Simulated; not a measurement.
# VLaO3, PBE: a self-consistent calculation at fixed positions

Program: an electronic-structure code (development build), plane waves with its own PAW datasets. The cell is a known structure type with other elements put in, at an estimated volume. It was generated, and needn't be a real material.

## Input

Lengths are in Å, energies in eV and positions fractional. Keys for the starting density, mixing and convergence are left out.

```yaml
crystal:
  lattice:
    - [3.983876, 0.0, 0.0]
    - [0.0, 3.983876, 0.0]
    - [0.0, 0.0, 3.983876]
  atoms:
    - { symbol: V, position: [0.5, 0.5, 0.5] }
    - { symbol: La, position: [0.0, 0.0, 0.0] }
    - { symbol: O, position: [0.5, 0.5, 0.0] }
    - { symbol: O, position: [0.0, 0.5, 0.5] }
    - { symbol: O, position: [0.5, 0.0, 0.5] }
kpoints:
  mp_grid: { grid: [5, 5, 5], shift: [0.5, 0.5, 0.5] }
magnetization:
  spin_polarized: false
scf:
  occupations: { method: gaussian, width: 0.057 }
  lower_state_search: "off"
hamiltonian:
  pseudopotentials: { kind: paw }
  xc: pbe
basis:
  ecutwfc: 420
```

## Result

- Free energy: -10871.3752 eV per cell, -2174.2750 eV per atom (its zero depends on the PAW datasets)
- Energy extrapolated to zero smearing: -10871.3700 eV per cell
- Valence electrons: 42
- k-points at the start of the run: 10
- Spin: not polarised

Electrons near each atom are the smooth valence density's integral over a sphere (radii in Å: V 1.40, La 1.40, O 0.95). The spheres may overlap, only waves up to 11 Å⁻¹ are summed, and the values aren't ionic charges.

| Atom | Electrons |
|---|---|
| V 1 | 13.03 |
| La 2 | 8.08 |
| O 3 | 5.68 |
| O 4 | 5.68 |
| O 5 | 5.68 |

Long-wave Fourier components of the smooth valence density, as the integral over the cell of the density times exp(-iG·r), in electrons:

| h k l | d, Å | Re | Im |
|---|---|---|---|
| 0 0 1 | 3.984 | -9.06 | 0.00 |
| 0 1 0 | 3.984 | -9.06 | 0.00 |
| 1 0 0 | 3.984 | -9.06 | 0.00 |
| 0 1 1 | 2.817 | 7.17 | 0.00 |
| 0 1 -1 | 2.817 | 7.17 | 0.00 |
| 1 0 1 | 2.817 | 7.17 | 0.00 |
| 1 0 -1 | 2.817 | 7.17 | 0.00 |
| 1 1 0 | 2.817 | 7.17 | 0.00 |
| 1 -1 0 | 2.817 | 7.17 | 0.00 |
| 1 1 1 | 2.300 | 6.46 | 0.00 |
| 1 1 -1 | 2.300 | 6.46 | 0.00 |
| 1 -1 1 | 2.300 | 6.46 | 0.00 |
| 1 -1 -1 | 2.300 | 6.46 | 0.00 |
| 0 0 2 | 1.992 | 16.0 | 0.00 |

This state isn't known to be the ground state.
